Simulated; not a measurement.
# F8Cd2Na2, RPBE: a self-consistent calculation at fixed positions

Program: an electronic-structure code (development build), plane waves with its own PAW datasets. The cell is a known structure type with other elements put in, at an estimated volume. It was generated, and needn't be a real material.

## Input

Lengths are in Å, energies in eV and positions fractional. Keys for the starting density, mixing and convergence are left out.

```yaml
crystal:
  lattice:
    - [0.0, 5.69293, 0.0]
    - [5.69293, 0.0, 0.0]
    - [2.846465, 2.846465, -5.425753]
  atoms:
    - { symbol: F, position: [0.798, 0.298, 0.746] }
    - { symbol: F, position: [0.298, 0.456, 0.746] }
    - { symbol: F, position: [0.456, 0.956, 0.746] }
    - { symbol: F, position: [0.956, 0.798, 0.746] }
    - { symbol: F, position: [0.702, 0.544, 0.254] }
    - { symbol: F, position: [0.202, 0.702, 0.254] }
    - { symbol: F, position: [0.044, 0.202, 0.254] }
    - { symbol: F, position: [0.544, 0.044, 0.254] }
    - { symbol: Cd, position: [0.5, 0.0, 0.0] }
    - { symbol: Cd, position: [0.0, 0.5, 0.0] }
    - { symbol: Na, position: [0.25, 0.25, 0.5] }
    - { symbol: Na, position: [0.75, 0.75, 0.5] }
kpoints:
  mp_grid: { grid: [4, 4, 4], shift: [0.0, 0.0, 0.0] }
magnetization:
  spin_polarized: false
scf:
  occupations: { method: cold, width: 0.2627 }
  lower_state_search: "off"
hamiltonian:
  pseudopotentials: { kind: paw }
  xc: rpbe
basis:
  ecutwfc: 420
```

## Result

- Free energy: -25987.6571 eV per cell, -2165.6381 eV per atom (its zero depends on the PAW datasets)
- Energy extrapolated to zero smearing: -25987.6137 eV per cell
- Valence electrons: 114
- k-points at the start of the run: 13
- Spin: not polarised

Electrons near each atom are the smooth valence density's integral over a sphere (radii in Å: F 0.96, Cd 1.40, Na 1.40). The spheres may overlap, only waves up to 11 Å⁻¹ are summed, and the values aren't ionic charges.

| Atom | Electrons |
|---|---|
| F 1 | 6.69 |
| F 2 | 6.69 |
| F 3 | 6.69 |
| F 4 | 6.69 |
| F 5 | 6.69 |
| F 6 | 6.69 |
| F 7 | 6.69 |
| F 8 | 6.69 |
| Cd 9 | 19.27 |
| Cd 10 | 19.27 |
| Na 11 | 8.21 |
| Na 12 | 8.21 |

Long-wave Fourier components of the smooth valence density, as its integral over the cell times exp(-iG·r), in electrons:

| h k l | d, Å | Re | Im |
|---|---|---|---|
| 0 0 1 | 5.426 | 17.1 | 0.00 |
| 1 1 1 | 4.026 | -27.7 | 0.00 |
| 1 -1 0 | 4.026 | -27.7 | 0.00 |
| 1 1 0 | 3.233 | -41.4 | 0.00 |
| 1 1 2 | 3.233 | -41.4 | 0.00 |
| 1 -1 1 | 3.233 | -41.4 | 0.00 |
| 1 -1 -1 | 3.233 | -41.4 | 0.00 |
| 0 2 1 | 2.846 | 15.6 | 0.00 |
| 2 0 1 | 2.846 | 15.6 | 0.00 |
| 0 0 2 | 2.713 | -3.74 | 0.00 |
| 0 2 0 | 2.521 | 11.6 | 0.00 |
| 0 2 2 | 2.521 | 11.6 | 0.00 |
| 2 0 0 | 2.521 | 11.6 | 0.00 |
| 2 0 2 | 2.521 | 11.6 | 0.00 |

This state isn't known to be the ground state.
